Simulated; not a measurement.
# H2Al3Sr, PBE: a self-consistent calculation at fixed positions

Program: an electronic-structure code (development build), plane waves with its own PAW datasets. The cell is a crystal's, with a point defect. It was generated, and needn't be a real material.

## Input

Lengths are in Å, energies in eV and positions fractional. Keys for the starting density, mixing and convergence are left out.

```yaml
crystal:
  lattice:
    - [2.362729, 4.28186, -0.063922]
    - [-2.38939, 4.297253, -0.055381]
    - [-0.008911, -0.071864, 5.215821]
  atoms:
    - { symbol: H, position: [0.329422, 0.29988, 0.104489] }
    - { symbol: H, position: [0.66154, 0.660951, 0.895911] }
    - { symbol: Al, position: [0.329707, 0.316252, 0.451395] }
    - { symbol: Al, position: [0.656939, 0.652571, 0.540421] }
    - { symbol: Sr, position: [0.025627, 0.976809, 0.977068] }
    - { symbol: Al, position: [0.240205, 0.394447, 0.822327] }
kpoints:
  mp_grid: { grid: [4, 4, 4], shift: [0.5, 0.5, 0.0] }
magnetization:
  spin_polarized: false
scf:
  occupations: { method: cold, width: 0.2419 }
  lower_state_search: "off"
hamiltonian:
  pseudopotentials: { kind: paw }
  xc: pbe
total_charge: -1
basis:
  ecutwfc: 420
```

## Result

- Free energy: -5177.6002 eV per cell, -862.9334 eV per atom (its zero depends on the PAW datasets)
- Energy extrapolated to zero smearing: -5177.6053 eV per cell
- Valence electrons: 22
- k-points at the start of the run: 32
- Spin: not polarised

Electrons near each atom are the smooth valence density's integral over a sphere (radii in Å: H 0.66, Al 1.40, Sr 1.40). The spheres may overlap, only waves up to 11 Å⁻¹ are summed, and the values aren't ionic charges.

| Atom | Electrons |
|---|---|
| H 1 | 0.75 |
| H 2 | 0.62 |
| Al 3 | 2.47 |
| Al 4 | 2.04 |
| Sr 5 | 8.24 |
| Al 6 | 2.87 |

Long-wave Fourier components of the smooth valence density, as its integral over the cell times exp(-iG·r), in electrons:

| h k l | d, Å | Re | Im |
|---|---|---|---|
| 0 0 1 | 5.214 | 5.94 | 2.68 |
| 1 1 0 | 4.288 | 3.23 | 0.63 |
| 0 1 0 | 4.168 | 3.18 | -0.12 |
| 1 0 0 | 4.145 | 4.12 | -2.49 |
| 1 1 -1 | 3.358 | 4.54 | -0.32 |
| 0 1 -1 | 3.272 | 5.61 | 0.54 |
| 1 0 -1 | 3.271 | 5.25 | -1.81 |
| 1 1 1 | 3.268 | 5.25 | 0.51 |
| 0 1 1 | 3.240 | 4.06 | 0.65 |
| 1 0 1 | 3.219 | 4.78 | -0.31 |
| 0 0 2 | 2.607 | 4.21 | 1.21 |
| 1 2 0 | 2.457 | 4.77 | 0.77 |
| 2 1 0 | 2.443 | 4.83 | -0.23 |
| 1 -1 0 | 2.376 | 4.41 | -1.02 |

This state isn't known to be the ground state.
